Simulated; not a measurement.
# ZnSe, r2SCAN: a self-consistent calculation at fixed positions

Program: an electronic-structure code (development build), plane waves with its own PAW datasets. The cell is a known structure type with other elements put in, then strained and with its atoms displaced. It was generated, and needn't be a real material.

## Input

Lengths are in Å, energies in eV and positions fractional. Keys for the starting density, mixing and convergence are left out.

```yaml
crystal:
  lattice:
    - [0.020144, 2.697802, 2.829461]
    - [2.73665, 0.042077, 2.807528]
    - [2.747092, 2.686311, 0.031635]
  atoms:
    - { symbol: Zn, position: [0.99821, 0.997048, 0.004166] }
    - { symbol: Se, position: [0.238861, 0.272147, 0.235711] }
kpoints:
  mp_grid: { grid: [6, 6, 6], shift: [0.5, 0.0, 0.5] }
magnetization:
  spin_polarized: false
scf:
  occupations: { method: fermi_dirac, width: 0.0173 }
  lower_state_search: "off"
hamiltonian:
  pseudopotentials: { kind: paw }
  xc: r2scan
basis:
  ecutwfc: 500
```

## Result

- Free energy: -8805.3372 eV per cell, -4402.6686 eV per atom (its zero depends on the PAW datasets)
- Energy extrapolated to zero smearing: -8805.3372 eV per cell
- Valence electrons: 28
- k-points at the start of the run: 108
- Spin: not polarised

Electrons near each atom are the smooth valence density's integral over a sphere (radii in Å: Zn 1.40, Se 1.40). The spheres may overlap, only waves up to 11 Å⁻¹ are summed, and the values aren't ionic charges.

| Atom | Electrons |
|---|---|
| Zn 1 | 11.57 |
| Se 2 | 15.33 |

Long-wave Fourier components of the smooth valence density, as its integral over the cell times exp(-iG·r), in electrons:

| h k l | d, Å | Re | Im |
|---|---|---|---|
| 1 1 1 | 3.193 | 8.47 | 11.4 |
| 1 0 0 | 3.161 | 9.44 | -11.2 |
| 0 0 1 | 3.144 | 9.64 | -11.4 |
| 0 1 0 | 3.127 | 7.05 | -11.0 |
| 1 1 0 | 2.802 | -2.31 | 0.97 |
| 0 1 1 | 2.732 | -2.23 | 0.45 |
| 1 0 1 | 2.671 | -2.04 | -1.72 |
| 1 2 1 | 1.959 | 13.8 | -0.75 |
| 1 0 -1 | 1.953 | 13.9 | 0.09 |
| 2 1 1 | 1.952 | 13.8 | 0.78 |
| 1 1 2 | 1.920 | 13.6 | 0.68 |
| 0 1 -1 | 1.915 | 13.4 | -1.39 |
| 1 -1 0 | 1.899 | 13.3 | 1.47 |
| 2 2 1 | 1.691 | 5.16 | -6.24 |

This state isn't known to be the ground state.
